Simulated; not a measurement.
# SF7Cs2As2, PBE: a self-consistent calculation at fixed positions

Program: an electronic-structure code (development build), plane waves with its own PAW datasets. The cell is a crystal's, with a point defect. It was generated, and needn't be a real material.

## Input

Lengths are in Å, energies in eV and positions fractional. Keys for the starting density, mixing and convergence are left out.

```yaml
crystal:
  lattice:
    - [6.894336, -0.002014, 0.010021]
    - [-0.001487, 5.076951, 0.008305]
    - [-3.301361, 0.014397, 8.17649]
  atoms:
    - { symbol: S, position: [0.544767, 0.949893, 0.704107] }
    - { symbol: F, position: [0.456977, 0.461916, 0.296306] }
    - { symbol: Cs, position: [0.094782, 0.786622, 0.772419] }
    - { symbol: Cs, position: [0.902644, 0.274382, 0.211068] }
    - { symbol: F, position: [0.505332, 0.356138, 0.87216] }
    - { symbol: F, position: [0.513237, 0.863263, 0.133382] }
    - { symbol: As, position: [0.543241, 0.283044, 0.688637] }
    - { symbol: As, position: [0.458815, 0.798586, 0.312738] }
    - { symbol: F, position: [0.841427, 0.31384, 0.825526] }
    - { symbol: F, position: [0.160619, 0.815424, 0.167997] }
    - { symbol: F, position: [0.236147, 0.292819, 0.582423] }
    - { symbol: F, position: [0.756983, 0.785294, 0.404921] }
kpoints:
  mp_grid: { grid: [3, 4, 3], shift: [0.0, 0.0, 0.0] }
magnetization:
  spin_polarized: false
scf:
  occupations: { method: fermi_dirac }
  lower_state_search: "off"
hamiltonian:
  pseudopotentials: { kind: paw }
  xc: pbe
basis:
  ecutwfc: 420
```

## Result

- Free energy: -27615.6998 eV per cell, -2301.3083 eV per atom (its zero depends on the PAW datasets)
- Energy extrapolated to zero smearing: -27615.6281 eV per cell
- Valence electrons: 103
- k-points at the start of the run: 19
- Spin: not polarised

Electrons near each atom are the smooth valence density's integral over a sphere (radii in Å: S 1.32, F 0.96, Cs 1.40, As 1.40). The spheres may overlap, only waves up to 11 Å⁻¹ are summed, and the values aren't ionic charges.

| Atom | Electrons |
|---|---|
| S 1 | 6.40 |
| F 2 | 6.76 |
| Cs 3 | 6.68 |
| Cs 4 | 6.68 |
| F 5 | 6.74 |
| F 6 | 6.73 |
| As 7 | 15.58 |
| As 8 | 15.14 |
| F 9 | 6.67 |
| F 10 | 6.68 |
| F 11 | 6.67 |
| F 12 | 6.70 |

Long-wave Fourier components of the smooth valence density, as its integral over the cell times exp(-iG·r), in electrons:

| h k l | d, Å | Re | Im |
|---|---|---|---|
| 0 0 1 | 8.181 | -6.97 | -1.60 |
| 1 0 0 | 6.397 | -30.9 | 0.62 |
| 1 0 -1 | 6.309 | 13.2 | -0.98 |
| 0 1 0 | 5.077 | -0.24 | -0.69 |
| 0 1 1 | 4.320 | 33.0 | -6.19 |
| 1 0 1 | 4.318 | 1.91 | 3.39 |
| 0 1 -1 | 4.308 | -31.8 | 5.62 |
| 1 0 -2 | 4.238 | 25.9 | 1.57 |
| 0 0 2 | 4.091 | -35.8 | 0.57 |
| 1 1 0 | 3.978 | 8.73 | -0.39 |
| 1 -1 0 | 3.975 | -6.53 | -1.33 |
| 1 -1 -1 | 3.959 | -40.0 | -4.66 |
| 1 1 -1 | 3.952 | 38.3 | -6.80 |
| 2 0 -1 | 3.446 | -5.84 | 1.05 |

This state isn't known to be the ground state.
